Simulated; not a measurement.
# Si4Pt4Th2, PBE: a self-consistent calculation at fixed positions

Program: an electronic-structure code (development build), plane waves with its own PAW datasets. The cell is strained, with displaced atoms. It was generated, and needn't be a real material.

## Input

Lengths are in Å, energies in eV and positions fractional. Keys for the starting density, mixing and convergence are left out.

```yaml
crystal:
  lattice:
    - [-2.294058, 6.454237, 4.940857]
    - [4.285387, -0.080582, -0.026521]
    - [2.132895, 2.096562, -4.939384]
  atoms:
    - { symbol: Si, position: [0.197214, 0.367559, 0.438193] }
    - { symbol: Si, position: [0.683012, 0.367184, 0.927689] }
    - { symbol: Si, position: [0.313395, 0.625515, 0.065204] }
    - { symbol: Si, position: [0.817141, 0.636138, 0.545617] }
    - { symbol: Pt, position: [0.375893, 0.258191, 0.86122] }
    - { symbol: Pt, position: [0.872589, 0.248563, 0.373284] }
    - { symbol: Pt, position: [0.122278, 0.758478, 0.618592] }
    - { symbol: Pt, position: [0.621917, 0.757529, 0.118251] }
    - { symbol: Th, position: [0.996362, 0.98967, 0.003251] }
    - { symbol: Th, position: [0.502101, 0.985171, 0.515215] }
kpoints:
  mp_grid: { grid: [3, 5, 4], shift: [0.0, 0.5, 0.0] }
magnetization:
  spin_polarized: false
scf:
  occupations: { method: fermi_dirac }
  lower_state_search: "off"
hamiltonian:
  pseudopotentials: { kind: paw }
  xc: pbe
basis:
  ecutwfc: 420
```

## Result

- Free energy: -79112.6175 eV per cell, -7911.2617 eV per atom (its zero depends on the PAW datasets)
- Energy extrapolated to zero smearing: -79112.5380 eV per cell
- Valence electrons: 112
- k-points at the start of the run: 31
- Spin: not polarised

Electrons near each atom are the smooth valence density's integral over a sphere (radii in Å: Si 1.40, Pt 1.40, Th 1.40). The spheres may overlap, only waves up to 11 Å⁻¹ are summed, and the values aren't ionic charges.

| Atom | Electrons |
|---|---|
| Si 1 | 3.82 |
| Si 2 | 3.78 |
| Si 3 | 3.72 |
| Si 4 | 3.86 |
| Pt 5 | 17.28 |
| Pt 6 | 17.24 |
| Pt 7 | 17.25 |
| Pt 8 | 17.27 |
| Th 9 | 8.49 |
| Th 10 | 8.52 |

Long-wave Fourier components of the smooth valence density, as its integral over the cell times exp(-iG·r), in electrons:

| h k l | d, Å | Re | Im |
|---|---|---|---|
| 1 0 0 | 7.841 | -0.48 | 0.43 |
| 0 0 1 | 5.208 | -0.99 | 1.25 |
| 1 0 -1 | 4.926 | -43.9 | 2.96 |
| 1 -1 -1 | 3.946 | 4.94 | 0.14 |
| 1 0 1 | 3.920 | 6.26 | -0.75 |
| 2 0 0 | 3.920 | 7.13 | 0.32 |
| 0 1 0 | 3.910 | 7.36 | 0.90 |
| 1 -1 0 | 3.806 | 0.63 | 0.68 |
| 0 1 1 | 3.713 | 0.25 | 0.48 |
| 2 0 -1 | 3.579 | 0.95 | -1.53 |
| 2 -1 -1 | 3.362 | 0.48 | 0.92 |
| 1 1 0 | 3.256 | 0.75 | 0.87 |
| 2 -1 0 | 3.084 | -32.0 | -3.42 |
| 1 1 1 | 2.970 | -31.8 | -0.60 |

This state isn't known to be the ground state.
